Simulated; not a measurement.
# RuSr, r2SCAN: a self-consistent calculation at fixed positions

Program: an electronic-structure code (development build), plane waves with its own PAW datasets. The cell is a known structure type with other elements put in, then strained and with its atoms displaced. It was generated, and needn't be a real material.

## Input

Lengths are in Å, energies in eV and positions fractional. Keys for the starting density, mixing and convergence are left out.

```yaml
crystal:
  lattice:
    - [3.654825, -0.047117, 0.084971]
    - [-0.047117, 3.709336, 0.089241]
    - [0.084971, 0.089241, 3.693327]
  atoms:
    - { symbol: Ru, position: [0.043701, 0.931485, 0.925838] }
    - { symbol: Sr, position: [0.482996, 0.460458, 0.562928] }
kpoints:
  mp_grid: { grid: [5, 5, 5], shift: [0.5, 0.0, 0.0] }
magnetization:
  spin_polarized: false
scf:
  occupations: { method: gaussian, width: 0.0153 }
  lower_state_search: "off"
hamiltonian:
  pseudopotentials: { kind: paw }
  xc: r2scan
basis:
  ecutwfc: 500
```

## Result

- Free energy: -9443.4623 eV per cell, -4721.7312 eV per atom (its zero depends on the PAW datasets)
- Energy extrapolated to zero smearing: -9443.4622 eV per cell
- Valence electrons: 26
- k-points at the start of the run: 63
- Spin: not polarised

Electrons near each atom are the smooth valence density's integral over a sphere (radii in Å: Ru 1.40, Sr 1.40). The spheres may overlap, only waves up to 11 Å⁻¹ are summed, and the values aren't ionic charges.

| Atom | Electrons |
|---|---|
| Ru 1 | 14.95 |
| Sr 2 | 8.24 |

Long-wave Fourier components of the smooth valence density, as its integral over the cell times exp(-iG·r), in electrons:

| h k l | d, Å | Re | Im |
|---|---|---|---|
| 0 1 0 | 3.705 | 4.84 | 3.37 |
| 0 0 1 | 3.687 | 4.90 | 7.36 |
| 1 0 0 | 3.651 | 5.18 | -3.66 |
| 0 1 1 | 2.680 | 9.38 | 6.26 |
| 1 0 1 | 2.658 | 12.2 | 0.53 |
| 1 -1 0 | 2.637 | 10.3 | -6.07 |
| 1 1 0 | 2.566 | 11.6 | 2.54 |
| 0 1 -1 | 2.552 | 11.2 | 1.91 |
| 1 0 -1 | 2.535 | 9.19 | -3.71 |
| 1 1 1 | 2.176 | 2.58 | 3.99 |
| 1 -1 -1 | 2.146 | -0.18 | -6.68 |
| 1 -1 1 | 2.144 | 3.98 | -0.14 |
| 1 1 -1 | 2.043 | 3.90 | -3.54 |
| 0 2 0 | 1.853 | 4.89 | 4.69 |

This state isn't known to be the ground state.
